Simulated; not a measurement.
# Cr2O6Cs2, r2SCAN: a self-consistent calculation at fixed positions

Program: an electronic-structure code (development build), plane waves with its own PAW datasets. The cell is a known structure type with other elements put in, at an estimated volume. It was generated, and needn't be a real material.

## Input

Lengths are in Å, energies in eV and positions fractional. Keys for the starting density, mixing and convergence are left out.

```yaml
crystal:
  lattice:
    - [0.0, 3.7115956, 3.7115956]
    - [3.7115956, 0.0, 3.7115956]
    - [3.7115956, 3.7115956, 0.0]
  atoms:
    - { symbol: Cr, position: [0.0, 0.0, 0.0], spin: 1.0 }
    - { symbol: Cr, position: [0.5, 0.5, 0.5], spin: 1.0 }
    - { symbol: O, position: [0.75, 0.25, 0.25] }
    - { symbol: O, position: [0.25, 0.75, 0.75] }
    - { symbol: O, position: [0.25, 0.75, 0.25] }
    - { symbol: O, position: [0.75, 0.25, 0.75] }
    - { symbol: O, position: [0.25, 0.25, 0.75] }
    - { symbol: O, position: [0.75, 0.75, 0.25] }
    - { symbol: Cs, position: [0.25, 0.25, 0.25] }
    - { symbol: Cs, position: [0.75, 0.75, 0.75] }
kpoints:
  mp_grid: { grid: [4, 4, 4], shift: [0.0, 0.0, 0.0] }
magnetization:
  spin_polarized: true
scf:
  occupations: { method: fermi_dirac, width: 0.0338 }
hamiltonian:
  pseudopotentials: { kind: paw }
  xc: r2scan
basis:
  ecutwfc: 500
```

## Result

- Free energy: -21544.9550 eV per cell, -2154.4955 eV per atom (its zero depends on the PAW datasets)
- Energy extrapolated to zero smearing: -21544.9491 eV per cell
- Valence electrons: 82
- k-points at the start of the run: 8
- Spin: collinear
- Total spin moment of the cell: about 2.0 μB

Electrons near each atom are the smooth valence density's integral over a sphere (radii in Å: Cr 1.40, O 0.95, Cs 1.40). The spheres may overlap, only waves up to 11 Å⁻¹ are summed, and the values aren't ionic charges. The spin moments are the program's own, from other spheres that don't overlap.

| Atom | Electrons | Spin moment, μB |
|---|---|---|
| Cr 1 | 15.28 | 1.23 |
| Cr 2 | 15.28 | 1.23 |
| O 3 | 5.79 | -0.12 |
| O 4 | 5.79 | -0.12 |
| O 5 | 5.79 | -0.12 |
| O 6 | 5.79 | -0.12 |
| O 7 | 5.79 | -0.12 |
| O 8 | 5.79 | -0.12 |
| Cs 9 | 7.01 | -0.11 |
| Cs 10 | 7.01 | -0.11 |

Long-wave Fourier components of the smooth valence density, as its integral over the cell times exp(-iG·r), in electrons:

| h k l | d, Å | Re | Im |
|---|---|---|---|
| 0 1 1 | 3.712 | 21.9 | 0.00 |
| 1 0 1 | 3.712 | 21.9 | 0.00 |
| 1 1 0 | 3.712 | 21.9 | 0.00 |
| 0 1 -1 | 2.624 | 12.9 | 0.00 |
| 1 0 -1 | 2.624 | 12.9 | 0.00 |
| 1 1 2 | 2.624 | 12.9 | 0.00 |
| 1 2 1 | 2.624 | 12.9 | 0.00 |
| 1 -1 0 | 2.624 | 12.9 | 0.00 |
| 2 1 1 | 2.624 | 12.9 | 0.00 |
| 2 2 2 | 2.143 | -7.86 | 0.00 |
| 0 2 0 | 2.143 | -7.86 | 0.00 |
| 2 0 0 | 2.143 | -7.86 | 0.00 |
| 0 0 2 | 2.143 | -7.86 | 0.00 |
| 0 2 2 | 1.856 | 28.9 | 0.00 |

This state isn't known to be the ground state.
